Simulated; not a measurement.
# TaBr2Na, a composed functional: a self-consistent calculation at fixed positions

Program: an electronic-structure code (development build), plane waves with its own PAW datasets. The cell is a known structure type with other elements put in, at an estimated volume. It was generated, and needn't be a real material.

## Input

Lengths are in Å, energies in eV and positions fractional. Keys for the starting density, mixing and convergence are left out.

```yaml
crystal:
  lattice:
    - [1.810138, 3.135249, 0.0]
    - [-1.810138, 3.135249, 0.0]
    - [0.0, -2.090163, 7.581014]
  atoms:
    - { symbol: Ta, position: [0.0, 0.0, 0.0] }
    - { symbol: Br, position: [0.61, 0.61, 0.83] }
    - { symbol: Na, position: [0.83, 0.83, 0.49] }
    - { symbol: Br, position: [0.4, 0.4, 0.2] }
kpoints:
  mp_grid: { grid: [4, 4, 1], shift: [0, 0, 0] }
magnetization:
  spin_polarized: false
scf:
  occupations: { method: fermi_dirac }
hamiltonian:
  pseudopotentials: { kind: paw }
  xc:
    exchange: hjs_pbesol
    correlation: pbesol
    exx: { coeff: 0.153, omega: 0.282 }
basis:
  ecutwfc: 420
```

## Result

The hybrid ran on the mesh above. Its free energy and density were then corrected to a 6×6×3 mesh, by adding the change that a PBEsol run showed between the two meshes.

- Free energy: -16795.4390 eV per cell, -4198.8598 eV per atom (its zero depends on the PAW datasets)
- Valence electrons: 36
- k-points at the start of the run: 7
- Spin: not polarised

Electrons near each atom are the smooth valence density's integral over a sphere (radii in Å: Ta 1.40, Br 1.40, Na 1.40). The spheres may overlap, only waves up to 11 Å⁻¹ are summed, and the values aren't ionic charges.

| Atom | Electrons |
|---|---|
| Ta 1 | 11.58 |
| Br 2 | 6.51 |
| Na 3 | 8.27 |
| Br 4 | 6.36 |

Long-wave Fourier components of the smooth valence density, as its integral over the cell times exp(-iG·r), in electrons:

| h k l | d, Å | Re | Im |
|---|---|---|---|
| 0 0 1 | 7.581 | 7.94 | -0.97 |
| 0 0 2 | 3.791 | 10.2 | 1.95 |
| 0 1 0 | 3.106 | 5.40 | 6.04 |
| 1 1 -1 | 3.106 | 5.40 | -6.04 |
| 1 0 0 | 3.106 | 5.40 | 6.04 |
| 0 1 -1 | 3.022 | 4.59 | -5.54 |
| 1 1 0 | 3.022 | 4.59 | 5.54 |
| 1 0 -1 | 3.022 | 4.59 | -5.54 |
| 0 1 1 | 2.745 | -0.87 | -5.25 |
| 1 0 1 | 2.745 | -0.87 | -5.25 |
| 1 1 -2 | 2.745 | -0.87 | 5.25 |
| 1 1 1 | 2.581 | 12.9 | -5.63 |
| 0 1 -2 | 2.581 | 12.9 | 5.63 |
| 1 0 -2 | 2.581 | 12.9 | 5.63 |

This state isn't known to be the ground state.
